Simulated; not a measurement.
# P3Pr3, r2SCAN: a self-consistent calculation at fixed positions

Program: an electronic-structure code (development build), plane waves with its own PAW datasets. The cell is a slab in vacuum. It was generated, and needn't be a real material.

## Input

Lengths are in Å, energies in eV and positions fractional. Keys for the starting density, mixing and convergence are left out.

```yaml
crystal:
  lattice:
    - [4.09564, 0.0, 0.0]
    - [2.125542, 3.551535, 0.0]
    - [0.0, 0.0, 25.58184732]
  atoms:
    - { symbol: P, position: [0.083059, 0.169613, 0.33226686] }
    - { symbol: P, position: [0.459731, 0.436329, 0.47684434] }
    - { symbol: P, position: [0.729654, 0.814349, 0.60193243] }
    - { symbol: Pr, position: [0.738003, 0.779836, 0.40531523] }
    - { symbol: Pr, position: [0.089567, 0.075191, 0.52961479] }
    - { symbol: Pr, position: [0.41643, 0.405254, 0.66773314] }
kpoints:
  mp_grid: { grid: [5, 5, 1], shift: [0.5, 0.0, 0.0] }
magnetization:
  spin_polarized: false
scf:
  occupations: { method: fermi_dirac }
  lower_state_search: standard
hamiltonian:
  pseudopotentials: { kind: paw }
  xc: r2scan
efield:
  axis: 3
  dipole_correction: true
  amplitude: 0.153
basis:
  ecutwfc: 500
```

## Result

- Free energy: -23124.7881 eV per cell, -3854.1314 eV per atom (its zero depends on the PAW datasets)
- Energy extrapolated to zero smearing: -23124.3085 eV per cell
- Valence electrons: 54
- k-points at the start of the run: 13
- Spin: not polarised

Electrons near each atom are the smooth valence density's integral over a sphere (radii in Å: P 1.39, Pr 1.40). The spheres may overlap, only waves up to 11 Å⁻¹ are summed, and the values aren't ionic charges.

| Atom | Electrons |
|---|---|
| P 1 | 4.10 |
| P 2 | 4.77 |
| P 3 | 4.59 |
| Pr 4 | 10.33 |
| Pr 5 | 10.49 |
| Pr 6 | 10.39 |

Long-wave Fourier components of the smooth valence density, as its integral over the cell times exp(-iG·r), in electrons:

| h k l | d, Å | Re | Im |
|---|---|---|---|
| 0 0 1 | 25.582 | -40.8 | 4.21 |
| 0 0 2 | 12.791 | 13.2 | -2.77 |
| 0 0 3 | 8.527 | 6.07 | -2.77 |
| 0 0 4 | 6.396 | -6.85 | 5.65 |
| 0 0 5 | 5.116 | -2.20 | -1.71 |
| 0 0 6 | 4.264 | 7.14 | -6.44 |
| 0 0 7 | 3.655 | -3.69 | 12.3 |
| 1 1 0 | 3.582 | -0.78 | 0.76 |
| 0 1 0 | 3.551 | 1.58 | -1.01 |
| 1 1 1 | 3.547 | -5.44 | 6.58 |
| 1 1 -1 | 3.547 | 6.76 | -4.02 |
| 0 1 1 | 3.518 | 0.95 | -4.84 |
| 0 1 -1 | 3.518 | -7.57 | 4.06 |
| 1 0 0 | 3.514 | -1.29 | 0.42 |

This state isn't known to be the ground state.
